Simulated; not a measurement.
# RbCd4As3, PBEsol: a self-consistent calculation at fixed positions

Program: an electronic-structure code (development build), plane waves with its own PAW datasets. The cell is strained, with displaced atoms. It was generated, and needn't be a real material.

## Input

Lengths are in Å, energies in eV and positions fractional. Keys for the starting density, mixing and convergence are left out.

```yaml
crystal:
  lattice:
    - [4.604644, -0.000533, -0.003095]
    - [-2.302783, 4.013594, 0.00446]
    - [-2.310994, 1.347296, 12.696192]
  atoms:
    - { symbol: Rb, position: [0.51625, 0.49902, 0.49398] }
    - { symbol: Cd, position: [0.080452, 0.905224, 0.256863] }
    - { symbol: Cd, position: [0.907543, 0.076021, 0.733801] }
    - { symbol: Cd, position: [0.307423, 0.701119, 0.906604] }
    - { symbol: Cd, position: [0.692437, 0.302699, 0.103617] }
    - { symbol: As, position: [0.230688, 0.75978, 0.693872] }
    - { symbol: As, position: [0.779149, 0.247527, 0.306514] }
    - { symbol: As, position: [0.996289, 0.025084, 0.996528] }
kpoints:
  mp_grid: { grid: [5, 5, 2], shift: [0.0, 0.5, 0.5] }
magnetization:
  spin_polarized: false
scf:
  occupations: { method: fermi_dirac }
  lower_state_search: "off"
hamiltonian:
  pseudopotentials: { kind: paw }
  xc: pbesol
basis:
  ecutwfc: 420
```

## Result

- Free energy: -50393.6545 eV per cell, -6299.2068 eV per atom (its zero depends on the PAW datasets)
- Energy extrapolated to zero smearing: -50393.6504 eV per cell
- Valence electrons: 134
- k-points at the start of the run: 25
- Spin: not polarised

Electrons near each atom are the smooth valence density's integral over a sphere (radii in Å: Rb 1.40, Cd 1.40, As 1.40). The spheres may overlap, only waves up to 11 Å⁻¹ are summed, and the values aren't ionic charges.

| Atom | Electrons |
|---|---|
| Rb 1 | 7.45 |
| Cd 2 | 18.69 |
| Cd 3 | 18.70 |
| Cd 4 | 18.64 |
| Cd 5 | 18.65 |
| As 6 | 14.00 |
| As 7 | 14.04 |
| As 8 | 13.88 |

Long-wave Fourier components of the smooth valence density, as its integral over the cell times exp(-iG·r), in electrons:

| h k l | d, Å | Re | Im |
|---|---|---|---|
| 0 0 1 | 12.694 | 24.9 | -1.08 |
| 0 0 2 | 6.347 | -23.8 | -1.67 |
| 0 0 3 | 4.231 | 25.4 | 1.53 |
| 0 1 0 | 3.991 | 24.0 | -0.22 |
| 1 -1 -1 | 3.974 | 28.0 | 0.96 |
| 1 0 0 | 3.972 | 25.5 | 1.73 |
| 0 1 1 | 3.928 | -16.4 | 1.53 |
| 1 0 -1 | 3.909 | -17.5 | -0.78 |
| 1 -1 0 | 3.908 | -15.5 | 1.08 |
| 0 1 -1 | 3.696 | 29.0 | -2.97 |
| 1 -1 -2 | 3.686 | 28.5 | 2.73 |
| 1 0 1 | 3.682 | 26.7 | -1.89 |
| 0 1 2 | 3.553 | -36.9 | -2.99 |
| 1 0 -2 | 3.538 | -38.9 | -1.01 |

This state isn't known to be the ground state.
